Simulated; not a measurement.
# Er4Co2Si4, PBEsol: a self-consistent calculation at fixed positions

Program: an electronic-structure code (development build), plane waves with its own PAW datasets. The cell matches entry 1532883 of the Crystallography Open Database, at 1.011 times its volume per atom.

## Input

Lengths are in Å, energies in eV and positions fractional. Keys for the starting density, mixing and convergence are left out.

```yaml
crystal:
  lattice:
    - [0.0, 4.128924, 0.0]
    - [5.161155, -2.064462, 0.0]
    - [-0.405004, 2.064462, -8.705315]
  atoms:
    - { symbol: Er, position: [0.00122, 0.6746, 0.67216] }
    - { symbol: Er, position: [0.99878, 0.3254, 0.32784] }
    - { symbol: Co, position: [0.2732, 0.9175, 0.3711] }
    - { symbol: Co, position: [0.7268, 0.0825, 0.6289] }
    - { symbol: Si, position: [0.4911, 0.8594, 0.8772] }
    - { symbol: Si, position: [0.5089, 0.1406, 0.1228] }
    - { symbol: Si, position: [0.3535, 0.272, 0.565] }
    - { symbol: Si, position: [0.6465, 0.728, 0.435] }
    - { symbol: Er, position: [0.18766, 0.26765, 0.89233] }
    - { symbol: Er, position: [0.81234, 0.73235, 0.10767] }
kpoints:
  mp_grid: { grid: [5, 4, 2], shift: [0.0, 0.0, 0.0] }
magnetization:
  spin_polarized: false
scf:
  occupations: { method: fermi_dirac }
  lower_state_search: "off"
hamiltonian:
  pseudopotentials: { kind: paw }
  xc: pbesol
basis:
  ecutwfc: 420
```

## Result

- Free energy: -60569.1246 eV per cell, -6056.9125 eV per atom (its zero depends on the PAW datasets)
- Energy extrapolated to zero smearing: -60568.0115 eV per cell
- Valence electrons: 138
- k-points at the start of the run: 22
- Spin: not polarised

Electrons near each atom are the smooth valence density's integral over a sphere (radii in Å: Er 1.40, Co 1.39, Si 1.40). The spheres may overlap, only waves up to 11 Å⁻¹ are summed, and the values aren't ionic charges.

| Atom | Electrons |
|---|---|
| Er 1 | 20.10 |
| Er 2 | 20.10 |
| Co 3 | 16.85 |
| Co 4 | 16.85 |
| Si 5 | 3.46 |
| Si 6 | 3.46 |
| Si 7 | 3.53 |
| Si 8 | 3.53 |
| Er 9 | 20.08 |
| Er 10 | 20.08 |

Long-wave Fourier components of the smooth valence density, as its integral over the cell times exp(-iG·r), in electrons:

| h k l | d, Å | Re | Im |
|---|---|---|---|
| 0 0 1 | 8.705 | -11.1 | 0.00 |
| 0 1 0 | 5.156 | 8.09 | 0.00 |
| 0 1 -1 | 4.529 | -14.4 | 0.00 |
| 0 0 2 | 4.353 | -10.4 | 0.00 |
| 0 1 1 | 4.348 | -6.27 | 0.00 |
| 1 0 0 | 3.757 | 35.8 | 0.00 |
| 1 -1 1 | 3.757 | 35.8 | 0.00 |
| 1 0 1 | 3.730 | -2.89 | 0.00 |
| 1 -1 0 | 3.730 | -2.89 | 0.00 |
| 0 1 -2 | 3.405 | -29.9 | 0.00 |
| 0 1 2 | 3.252 | 40.8 | 0.00 |
| 1 0 -1 | 3.224 | -3.09 | 0.00 |
| 1 -1 2 | 3.224 | -3.09 | 0.00 |
| 1 0 2 | 3.173 | 36.2 | 0.00 |

This state isn't known to be the ground state.
